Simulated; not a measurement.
# Li3EuCu2, PBE +U: a self-consistent calculation at fixed positions

Program: an electronic-structure code (development build), plane waves with its own PAW datasets. The cell is a known structure type with other elements put in, at an estimated volume. It was generated, and needn't be a real material.

## Input

Lengths are in Å, energies in eV and positions fractional. Keys for the starting density, mixing and convergence are left out.

```yaml
crystal:
  lattice:
    - [2.12534111, 3.68119587, 0.0]
    - [-2.12534111, 3.68119587, 0.0]
    - [0.0, 0.0, 6.79309651]
  atoms:
    - { symbol: Li, position: [0.3333, 0.3334, 0.647] }
    - { symbol: Li, position: [0.6667, 0.6666, 0.353] }
    - { symbol: Li, position: [0.0, 0.0, 0.5] }
    - { symbol: Eu, position: [0.0, 0.0, 0.0] }
    - { symbol: Cu, position: [0.3333, 0.3334, 0.25328] }
    - { symbol: Cu, position: [0.6667, 0.6666, 0.74672] }
kpoints:
  mp_grid: { grid: [5, 5, 3], shift: [0.0, 0.0, 0.5] }
magnetization:
  spin_polarized: true
scf:
  occupations: { method: fermi_dirac, width: 0.133 }
hamiltonian:
  pseudopotentials: { kind: paw }
  xc: pbe
  hubbard:
    projectors: all-electron-ortho-atomic
    sites:
      - { species: Cu, l: d, u_eff: 2.09 }
      - { species: Eu, l: f, u_eff: 4.81 }
basis:
  ecutwfc: 420
```

## Result

- Free energy: -22630.1343 eV per cell, -3771.6890 eV per atom (its zero depends on the PAW datasets)
- Energy extrapolated to zero smearing: -22630.0500 eV per cell
- Valence electrons: 64
- k-points at the start of the run: 24
- Spin: collinear
- Total spin moment of the cell: about 7.4 μB

Electrons near each atom are the smooth valence density's integral over a sphere (radii in Å: Li 1.40, Eu 1.40, Cu 1.40). The spheres may overlap, only waves up to 11 Å⁻¹ are summed, and the values aren't ionic charges. The spin moments are the program's own, from other spheres that don't overlap.

| Atom | Electrons | Spin moment, μB |
|---|---|---|
| Li 1 | 2.90 | 0.02 |
| Li 2 | 2.90 | 0.02 |
| Li 3 | 2.65 | 0.02 |
| Eu 4 | 14.86 | 6.89 |
| Cu 5 | 18.41 | 0.01 |
| Cu 6 | 18.41 | 0.01 |

Long-wave Fourier components of the smooth valence density, as its integral over the cell times exp(-iG·r), in electrons:

| h k l | d, Å | Re | Im |
|---|---|---|---|
| 0 0 1 | 6.793 | 8.30 | 0.00 |
| 0 1 0 | 3.681 | -4.46 | 0.00 |
| 1 0 0 | 3.681 | -4.44 | 0.00 |
| 1 1 0 | 3.681 | -4.44 | 0.00 |
| 0 0 2 | 3.397 | -19.0 | 0.00 |
| 0 1 1 | 3.236 | -13.4 | 0.00 |
| 0 1 -1 | 3.236 | 33.4 | 0.00 |
| 1 0 1 | 3.236 | -13.5 | 0.00 |
| 1 0 -1 | 3.236 | 33.4 | 0.00 |
| 1 1 1 | 3.236 | 33.4 | 0.00 |
| 1 1 -1 | 3.236 | -13.5 | 0.00 |
| 0 1 2 | 2.496 | 21.7 | 0.00 |
| 0 1 -2 | 2.496 | 25.3 | 0.00 |
| 1 0 2 | 2.496 | 21.7 | 0.00 |

This state isn't known to be the ground state.
